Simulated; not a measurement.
# Zr3HfAs4, r2SCAN: a self-consistent calculation at fixed positions

Program: an electronic-structure code (development build), plane waves with its own PAW datasets. The cell is a crystal's, with a point defect. It was generated, and needn't be a real material.

## Input

Lengths are in Å, energies in eV and positions fractional. Keys for the starting density, mixing and convergence are left out.

```yaml
crystal:
  lattice:
    - [1.916899, 3.307438, 0.001058]
    - [-1.911034, 3.304052, -0.002185]
    - [0.010969, -0.002202, 12.878124]
  atoms:
    - { symbol: Zr, position: [0.340883, 0.357367, 0.117479] }
    - { symbol: Zr, position: [0.626528, 0.740894, 0.622962] }
    - { symbol: Zr, position: [0.319132, 0.318529, 0.383677] }
    - { symbol: Hf, position: [0.693985, 0.639015, 0.872353] }
    - { symbol: As, position: [0.064747, 0.976858, 0.983541] }
    - { symbol: As, position: [0.102344, 0.96542, 0.506106] }
    - { symbol: As, position: [0.658479, 0.65699, 0.254627] }
    - { symbol: As, position: [0.298659, 0.323467, 0.740704] }
kpoints:
  mp_grid: { grid: [5, 5, 2], shift: [0.5, 0.5, 0.0] }
magnetization:
  spin_polarized: false
scf:
  occupations: { method: cold, width: 0.026 }
  lower_state_search: "off"
hamiltonian:
  pseudopotentials: { kind: paw }
  xc: r2scan
basis:
  ecutwfc: 500
```

## Result

- Free energy: -47784.5654 eV per cell, -5973.0707 eV per atom (its zero depends on the PAW datasets)
- Energy extrapolated to zero smearing: -47784.5657 eV per cell
- Valence electrons: 122
- k-points at the start of the run: 26
- Spin: not polarised

Electrons near each atom are the smooth valence density's integral over a sphere (radii in Å: Zr 1.40, Hf 1.40, As 1.40). The spheres may overlap, only waves up to 11 Å⁻¹ are summed, and the values aren't ionic charges.

| Atom | Electrons |
|---|---|
| Zr 1 | 9.92 |
| Zr 2 | 10.30 |
| Zr 3 | 10.07 |
| Hf 4 | 24.02 |
| As 5 | 14.54 |
| As 6 | 14.69 |
| As 7 | 14.36 |
| As 8 | 14.52 |

Long-wave Fourier components of the smooth valence density, as its integral over the cell times exp(-iG·r), in electrons:

| h k l | d, Å | Re | Im |
|---|---|---|---|
| 0 0 1 | 12.878 | 7.98 | 12.9 |
| 0 0 2 | 6.439 | 1.25 | 14.3 |
| 0 0 3 | 4.293 | -7.36 | 12.1 |
| 1 0 0 | 3.315 | -7.87 | -1.44 |
| 0 1 0 | 3.310 | -8.55 | 12.9 |
| 1 1 0 | 3.306 | -11.8 | -19.4 |
| 0 0 4 | 3.220 | 4.27 | 2.55 |
| 1 0 1 | 3.212 | -3.32 | 11.8 |
| 1 0 -1 | 3.210 | 3.13 | 11.1 |
| 0 1 -1 | 3.207 | -4.70 | 6.86 |
| 0 1 1 | 3.205 | -11.9 | 3.72 |
| 1 1 -1 | 3.202 | -5.80 | 2.17 |
| 1 1 1 | 3.202 | 4.80 | -12.5 |
| 1 0 2 | 2.949 | 12.1 | -10.1 |

This state isn't known to be the ground state.
